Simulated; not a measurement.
# Mo4Se8Ga, PBE: a self-consistent calculation at fixed positions

Program: an electronic-structure code (development build), plane waves with its own PAW datasets. The cell is strained, with displaced atoms. It was generated, and needn't be a real material.

## Input

Lengths are in Å, energies in eV and positions fractional. Keys for the starting density, mixing and convergence are left out.

```yaml
crystal:
  lattice:
    - [3.824468, 2.102515, 5.971423]
    - [-3.775202, 2.120997, 5.934195]
    - [0.040639, -4.258385, 5.965315]
  atoms:
    - { symbol: Mo, position: [0.416474, 0.438731, 0.399196] }
    - { symbol: Mo, position: [0.416309, 0.783913, 0.394709] }
    - { symbol: Mo, position: [0.416244, 0.414653, 0.78985] }
    - { symbol: Mo, position: [0.809407, 0.405839, 0.355533] }
    - { symbol: Se, position: [0.629623, 0.643283, 0.645239] }
    - { symbol: Se, position: [0.652322, 0.085902, 0.636239] }
    - { symbol: Se, position: [0.625596, 0.626674, 0.123256] }
    - { symbol: Se, position: [0.091745, 0.61911, 0.64799] }
    - { symbol: Se, position: [0.149467, 0.135528, 0.123454] }
    - { symbol: Se, position: [0.142228, 0.602423, 0.140685] }
    - { symbol: Se, position: [0.168103, 0.154762, 0.563543] }
    - { symbol: Se, position: [0.617026, 0.134069, 0.123454] }
    - { symbol: Ga, position: [0.014592, 0.984921, 0.991308] }
kpoints:
  mp_grid: { grid: [3, 3, 3], shift: [0.5, 0.0, 0.0] }
magnetization:
  spin_polarized: false
scf:
  occupations: { method: fermi_dirac }
  lower_state_search: "off"
hamiltonian:
  pseudopotentials: { kind: paw }
  xc: pbe
basis:
  ecutwfc: 420
```

## Result

- Free energy: -67363.6768 eV per cell, -5181.8213 eV per atom (its zero depends on the PAW datasets)
- Energy extrapolated to zero smearing: -67363.5942 eV per cell
- Valence electrons: 197
- k-points at the start of the run: 14
- Spin: not polarised

Electrons near each atom are the smooth valence density's integral over a sphere (radii in Å: Mo 1.40, Se 1.40, Ga 1.40). The spheres may overlap, only waves up to 11 Å⁻¹ are summed, and the values aren't ionic charges.

| Atom | Electrons |
|---|---|
| Mo 1 | 13.13 |
| Mo 2 | 12.83 |
| Mo 3 | 12.62 |
| Mo 4 | 12.77 |
| Se 5 | 15.13 |
| Se 6 | 14.99 |
| Se 7 | 15.99 |
| Se 8 | 15.13 |
| Se 9 | 15.00 |
| Se 10 | 15.02 |
| Se 11 | 14.92 |
| Se 12 | 14.96 |
| Ga 13 | 12.08 |

Long-wave Fourier components of the smooth valence density, as the integral over the cell of the density times exp(-iG·r), in electrons:

| h k l | d, Å | Re | Im |
|---|---|---|---|
| 1 0 0 | 6.132 | -17.3 | -8.99 |
| 0 1 0 | 6.121 | -18.6 | -5.36 |
| 0 0 1 | 6.008 | -11.9 | -13.4 |
| 1 1 1 | 5.957 | -15.0 | 5.58 |
| 1 0 1 | 5.304 | 15.2 | 0.74 |
| 0 1 1 | 5.247 | 14.0 | 1.55 |
| 1 1 0 | 5.177 | 13.4 | -1.52 |
| 1 -1 0 | 3.800 | 16.1 | 4.65 |
| 0 1 -1 | 3.715 | 16.8 | -3.42 |
| 1 0 -1 | 3.699 | 15.8 | 0.99 |
| 2 1 1 | 3.695 | 18.0 | -6.04 |
| 1 2 1 | 3.671 | 19.3 | 4.79 |
| 1 1 2 | 3.664 | 15.8 | 8.64 |
| 1 -1 1 | 3.223 | 9.61 | 3.48 |

This state isn't known to be the ground state.
